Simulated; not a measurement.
# Hg3H, a composed functional: a self-consistent calculation at fixed positions

Program: an electronic-structure code (development build), plane waves with its own PAW datasets. The cell is a known structure type with other elements put in, at an estimated volume. It was generated, and needn't be a real material.

## Input

Lengths are in Å, energies in eV and positions fractional. Keys for the starting density, mixing and convergence are left out.

```yaml
crystal:
  lattice:
    - [4.271424, 0.0, 0.0]
    - [0.0, 4.271424, 0.0]
    - [0.0, 0.0, 4.271424]
  atoms:
    - { symbol: Hg, position: [0.0, 0.5, 0.5] }
    - { symbol: Hg, position: [0.5, 0.0, 0.5] }
    - { symbol: Hg, position: [0.5, 0.5, 0.0] }
    - { symbol: H, position: [0.0, 0.0, 0.0] }
kpoints:
  mp_grid: { grid: [4, 4, 4], shift: [0.0, 0.0, 0.0] }
magnetization:
  spin_polarized: false
scf:
  occupations: { method: fermi_dirac }
  lower_state_search: "off"
hamiltonian:
  pseudopotentials: { kind: paw }
  xc: { exchange: { rpbe: 0.2, pbe: 0.8 }, correlation: pbe }
basis:
  ecutwfc: 420
```

## Result

- Free energy: -41462.8805 eV per cell, -10365.7201 eV per atom (its zero depends on the PAW datasets)
- Energy extrapolated to zero smearing: -41462.8664 eV per cell
- Valence electrons: 61
- k-points at the start of the run: 10
- Spin: not polarised

Electrons near each atom are the smooth valence density's integral over a sphere (radii in Å: Hg 1.40, H 0.66). The spheres may overlap, only waves up to 11 Å⁻¹ are summed, and the values aren't ionic charges.

| Atom | Electrons |
|---|---|
| Hg 1 | 18.57 |
| Hg 2 | 18.57 |
| Hg 3 | 18.57 |
| H 4 | 0.49 |

Long-wave Fourier components of the smooth valence density, as its integral over the cell times exp(-iG·r), in electrons:

| h k l | d, Å | Re | Im |
|---|---|---|---|
| 0 0 1 | 4.271 | -14.7 | 0.00 |
| 0 1 0 | 4.271 | -14.7 | 0.00 |
| 1 0 0 | 4.271 | -14.7 | 0.00 |
| 0 1 1 | 3.020 | -11.9 | 0.00 |
| 0 1 -1 | 3.020 | -11.9 | 0.00 |
| 1 0 1 | 3.020 | -11.9 | 0.00 |
| 1 0 -1 | 3.020 | -11.9 | 0.00 |
| 1 1 0 | 3.020 | -11.9 | 0.00 |
| 1 -1 0 | 3.020 | -11.9 | 0.00 |
| 1 1 1 | 2.466 | 31.5 | 0.00 |
| 1 1 -1 | 2.466 | 31.5 | 0.00 |
| 1 -1 1 | 2.466 | 31.5 | 0.00 |
| 1 -1 -1 | 2.466 | 31.5 | 0.00 |
| 0 0 2 | 2.136 | 26.2 | 0.00 |

This state isn't known to be the ground state.
